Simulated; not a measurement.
# Ge4Lu2Co2, r2SCAN: a self-consistent calculation at fixed positions

Program: an electronic-structure code (development build), plane waves with its own PAW datasets. The cell is a known structure type with other elements put in, at an estimated volume. It was generated, and needn't be a real material.

## Input

Lengths are in Å, energies in eV and positions fractional. Keys for the starting density, mixing and convergence are left out.

```yaml
crystal:
  lattice:
    - [4.156208, 0.0, 0.0]
    - [2.078104, -8.213296, 0.0]
    - [0.0, 0.0, -4.118266]
  atoms:
    - { symbol: Ge, position: [0.4572, 0.0856, 0.75] }
    - { symbol: Ge, position: [0.5428, 0.9144, 0.25] }
    - { symbol: Lu, position: [0.1087, 0.7826, 0.75] }
    - { symbol: Lu, position: [0.8913, 0.2174, 0.25] }
    - { symbol: Ge, position: [0.7483, 0.5034, 0.75] }
    - { symbol: Ge, position: [0.2517, 0.4966, 0.25] }
    - { symbol: Co, position: [0.3179, 0.3642, 0.75] }
    - { symbol: Co, position: [0.6821, 0.6358, 0.25] }
kpoints:
  mp_grid: { grid: [5, 3, 5], shift: [0.0, 0.0, 0.0] }
magnetization:
  spin_polarized: false
scf:
  occupations: { method: fermi_dirac }
  lower_state_search: "off"
hamiltonian:
  pseudopotentials: { kind: paw }
  xc: r2scan
basis:
  ecutwfc: 500
```

## Result

- Free energy: -56966.1925 eV per cell, -7120.7741 eV per atom (its zero depends on the PAW datasets)
- Energy extrapolated to zero smearing: -56966.1235 eV per cell
- Valence electrons: 140
- k-points at the start of the run: 24
- Spin: not polarised

Electrons near each atom are the smooth valence density's integral over a sphere (radii in Å: Ge 1.40, Lu 1.40, Co 1.39). The spheres may overlap, only waves up to 11 Å⁻¹ are summed, and the values aren't ionic charges.

| Atom | Electrons |
|---|---|
| Ge 1 | 13.16 |
| Ge 2 | 13.16 |
| Lu 3 | 22.87 |
| Lu 4 | 22.87 |
| Ge 5 | 13.29 |
| Ge 6 | 13.29 |
| Co 7 | 17.14 |
| Co 8 | 17.14 |

Long-wave Fourier components of the smooth valence density, as its integral over the cell times exp(-iG·r), in electrons:

| h k l | d, Å | Re | Im |
|---|---|---|---|
| 0 1 0 | 8.213 | -15.6 | 0.00 |
| 0 2 0 | 4.107 | -7.39 | 0.00 |
| 1 0 0 | 4.029 | -3.00 | 0.00 |
| 1 1 0 | 4.029 | -3.00 | 0.00 |
| 0 1 1 | 3.681 | -5.69 | 0.00 |
| 0 1 -1 | 3.681 | 5.69 | 0.00 |
| 1 2 0 | 3.311 | -4.61 | 0.00 |
| 1 -1 0 | 3.311 | -4.61 | 0.00 |
| 0 2 1 | 2.908 | -20.5 | 0.00 |
| 0 2 -1 | 2.908 | 20.5 | 0.00 |
| 1 0 1 | 2.880 | 29.7 | 0.00 |
| 1 0 -1 | 2.880 | -29.7 | 0.00 |
| 1 1 1 | 2.880 | -29.7 | 0.00 |
| 1 1 -1 | 2.880 | 29.7 | 0.00 |

This state isn't known to be the ground state.
